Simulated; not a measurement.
# RbHg, a composed functional: a self-consistent calculation at fixed positions

Program: an electronic-structure code (development build), plane waves with its own PAW datasets. The cell is a known structure type with other elements put in, at an estimated volume. It was generated, and needn't be a real material.

## Input

Lengths are in Å, energies in eV and positions fractional. Keys for the starting density, mixing and convergence are left out.

```yaml
crystal:
  lattice:
    - [0.0, 3.364719, 3.364719]
    - [3.364719, 0.0, 3.364719]
    - [3.364719, 3.364719, 0.0]
  atoms:
    - { symbol: Rb, position: [0.0, 0.0, 0.0] }
    - { symbol: Hg, position: [0.5, 0.5, 0.5] }
kpoints:
  mp_grid: { grid: [5, 5, 5], shift: [0.0, 0.0, 0.0] }
magnetization:
  spin_polarized: false
scf:
  occupations: { method: cold, width: 0.0602 }
  lower_state_search: "off"
hamiltonian:
  pseudopotentials: { kind: paw }
  xc: { exchange: { b88: 0.66, rpbe: 0.34 }, correlation: vwn5 }
basis:
  ecutwfc: 420
```

## Result

- Free energy: -17262.5705 eV per cell, -8631.2852 eV per atom (its zero depends on the PAW datasets)
- Energy extrapolated to zero smearing: -17262.5698 eV per cell
- Valence electrons: 29
- k-points at the start of the run: 10
- Spin: not polarised

Electrons near each atom are the smooth valence density's integral over a sphere (radii in Å: Rb 1.40, Hg 1.40). The spheres may overlap, only waves up to 11 Å⁻¹ are summed, and the values aren't ionic charges.

| Atom | Electrons |
|---|---|
| Rb 1 | 7.52 |
| Hg 2 | 18.61 |

Long-wave Fourier components of the smooth valence density, as its integral over the cell times exp(-iG·r), in electrons:

| h k l | d, Å | Re | Im |
|---|---|---|---|
| 0 0 1 | 3.885 | -9.52 | 0.00 |
| 0 1 0 | 3.885 | -9.52 | 0.00 |
| 1 0 0 | 3.885 | -9.52 | 0.00 |
| 1 1 1 | 3.885 | -9.52 | 0.00 |
| 0 1 1 | 3.365 | 18.5 | 0.00 |
| 1 0 1 | 3.365 | 18.5 | 0.00 |
| 1 1 0 | 3.365 | 18.5 | 0.00 |
| 0 1 -1 | 2.379 | 12.8 | 0.00 |
| 1 0 -1 | 2.379 | 12.8 | 0.00 |
| 1 1 2 | 2.379 | 12.8 | 0.00 |
| 1 2 1 | 2.379 | 12.8 | 0.00 |
| 1 -1 0 | 2.379 | 12.8 | 0.00 |
| 2 1 1 | 2.379 | 12.8 | 0.00 |
| 0 1 2 | 2.029 | -6.00 | 0.00 |

This state isn't known to be the ground state.
